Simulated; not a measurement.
# OsMgBa2O6, r2SCAN: a self-consistent calculation at fixed positions

Program: an electronic-structure code (development build), plane waves with its own PAW datasets. The cell is a known structure type with other elements put in, at an estimated volume. It was generated, and needn't be a real material.

## Input

Lengths are in Å, energies in eV and positions fractional. Keys for the starting density, mixing and convergence are left out.

```yaml
crystal:
  lattice:
    - [0.0, 4.06149942, 4.06149942]
    - [4.06149942, 0.0, 4.06149942]
    - [4.06149942, 4.06149942, 0.0]
  atoms:
    - { symbol: Os, position: [0.0, 0.0, 0.0], spin: 2.0 }
    - { symbol: Mg, position: [0.5, 0.5, 0.5] }
    - { symbol: Ba, position: [0.25, 0.25, 0.25] }
    - { symbol: Ba, position: [0.75, 0.75, 0.75] }
    - { symbol: O, position: [0.758525213, 0.241474787, 0.241474787] }
    - { symbol: O, position: [0.241474787, 0.758525213, 0.758525213] }
    - { symbol: O, position: [0.241474787, 0.758525213, 0.241474787] }
    - { symbol: O, position: [0.758525213, 0.241474787, 0.758525213] }
    - { symbol: O, position: [0.241474787, 0.241474787, 0.758525213] }
    - { symbol: O, position: [0.758525213, 0.758525213, 0.241474787] }
kpoints:
  mp_grid: { grid: [4, 4, 4], shift: [0.0, 0.0, 0.0] }
magnetization:
  spin_polarized: true
scf:
  occupations: { method: gaussian, width: 0.0136 }
hamiltonian:
  pseudopotentials: { kind: paw }
  xc: r2scan
basis:
  ecutwfc: 500
```

## Result

- Free energy: -28673.3794 eV per cell, -2867.3379 eV per atom (its zero depends on the PAW datasets)
- Energy extrapolated to zero smearing: -28673.3787 eV per cell
- Valence electrons: 82
- k-points at the start of the run: 8
- Spin: collinear
- Total spin moment of the cell: about 2.0 μB

Electrons near each atom are the smooth valence density's integral over a sphere (radii in Å: Os 1.40, Mg 1.40, Ba 1.40, O 0.95). The spheres may overlap, only waves up to 11 Å⁻¹ are summed, and the values aren't ionic charges. The spin moments are the program's own, from other spheres that don't overlap.

| Atom | Electrons | Spin moment, μB |
|---|---|---|
| Os 1 | 15.46 | 0.92 |
| Mg 2 | 9.51 | 0.00 |
| Ba 3 | 7.40 | 0.01 |
| Ba 4 | 7.40 | 0.01 |
| O 5 | 5.73 | 0.08 |
| O 6 | 5.73 | 0.08 |
| O 7 | 5.73 | 0.08 |
| O 8 | 5.73 | 0.08 |
| O 9 | 5.73 | 0.08 |
| O 10 | 5.73 | 0.08 |

Long-wave Fourier components of the smooth valence density, as its integral over the cell times exp(-iG·r), in electrons:

| h k l | d, Å | Re | Im |
|---|---|---|---|
| 0 0 1 | 4.690 | 5.52 | 0.00 |
| 0 1 0 | 4.690 | 5.52 | 0.00 |
| 1 0 0 | 4.690 | 5.52 | 0.00 |
| 1 1 1 | 4.690 | 5.52 | 0.00 |
| 0 1 1 | 4.061 | 18.9 | 0.00 |
| 1 0 1 | 4.061 | 18.9 | 0.00 |
| 1 1 0 | 4.061 | 18.9 | 0.00 |
| 0 1 -1 | 2.872 | 12.9 | 0.00 |
| 1 0 -1 | 2.872 | 12.9 | 0.00 |
| 1 1 2 | 2.872 | 12.9 | 0.00 |
| 1 2 1 | 2.872 | 12.9 | 0.00 |
| 1 -1 0 | 2.872 | 12.9 | 0.00 |
| 2 1 1 | 2.872 | 12.9 | 0.00 |
| 0 1 2 | 2.449 | 0.12 | 0.00 |

This state isn't known to be the ground state.
